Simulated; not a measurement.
# C4O4, ωPBEh: a self-consistent calculation at fixed positions

Program: an electronic-structure code (development build), plane waves with its own PAW datasets. The cell is strained, with displaced atoms. It was generated, and needn't be a real material.

## Input

Lengths are in Å, energies in eV and positions fractional. Keys for the starting density, mixing and convergence are left out.

```yaml
crystal:
  lattice:
    - [5.63112777, -0.03824401, 0.05424577]
    - [-0.03824401, 5.63855835, -0.06977675]
    - [0.05424577, -0.06977675, 5.6368336]
  atoms:
    - { symbol: C, position: [0.96588606, 0.94825238, 0.94548599] }
    - { symbol: C, position: [0.52776415, 0.02968277, 0.46822573] }
    - { symbol: C, position: [0.44835826, 0.55672162, 0.03101292] }
    - { symbol: C, position: [0.03553803, 0.45937078, 0.55229386] }
    - { symbol: O, position: [0.06193018, 0.05607627, 0.06591309] }
    - { symbol: O, position: [0.43576797, 0.93061298, 0.55539168] }
    - { symbol: O, position: [0.5606666, 0.42767074, 0.92327731] }
    - { symbol: O, position: [0.92565343, 0.56838376, 0.43666984] }
kpoints:
  mp_grid: { grid: [2, 2, 2], shift: [0, 0, 0] }
magnetization:
  spin_polarized: false
scf:
  occupations: { method: fermi_dirac, width: 0.0157 }
hamiltonian:
  pseudopotentials: { kind: paw }
  xc: wpbeh
basis:
  ecutwfc: 420
```

## Result

The hybrid ran on the mesh above. Its free energy and density were then corrected to a 3×3×3 mesh, by adding the change that a PBE run showed between the two meshes.

- Free energy: -3261.5767 eV per cell, -407.6971 eV per atom (its zero depends on the PAW datasets)
- Valence electrons: 40
- k-points at the start of the run: 8
- Spin: not polarised

Electrons near each atom are the smooth valence density's integral over a sphere (radii in Å: C 1.06, O 0.95). The spheres may overlap, only waves up to 11 Å⁻¹ are summed, and the values aren't ionic charges.

| Atom | Electrons |
|---|---|
| C 1 | 5.21 |
| C 2 | 6.17 |
| C 3 | 4.74 |
| C 4 | 4.85 |
| O 5 | 6.18 |
| O 6 | 6.53 |
| O 7 | 6.02 |
| O 8 | 6.06 |

Long-wave Fourier components of the smooth valence density, as its integral over the cell times exp(-iG·r), in electrons:

| h k l | d, Å | Re | Im |
|---|---|---|---|
| 0 1 0 | 5.637 | 0.36 | 1.01 |
| 0 0 1 | 5.635 | -0.40 | 0.94 |
| 1 0 0 | 5.630 | -0.12 | -0.17 |
| 0 1 -1 | 4.035 | -0.42 | -3.55 |
| 1 0 1 | 4.021 | 0.39 | -4.84 |
| 1 -1 0 | 4.010 | -0.21 | -4.85 |
| 1 1 0 | 3.957 | 0.07 | -4.42 |
| 1 0 -1 | 3.945 | 0.68 | 3.68 |
| 0 1 1 | 3.937 | 0.35 | -5.00 |
| 1 -1 1 | 3.316 | 22.4 | -0.23 |
| 1 1 -1 | 3.244 | 23.2 | -0.23 |
| 1 1 1 | 3.233 | 22.1 | 2.33 |
| 1 -1 -1 | 3.220 | 21.8 | 0.61 |
| 0 2 0 | 2.818 | 17.8 | 0.77 |

This state isn't known to be the ground state.
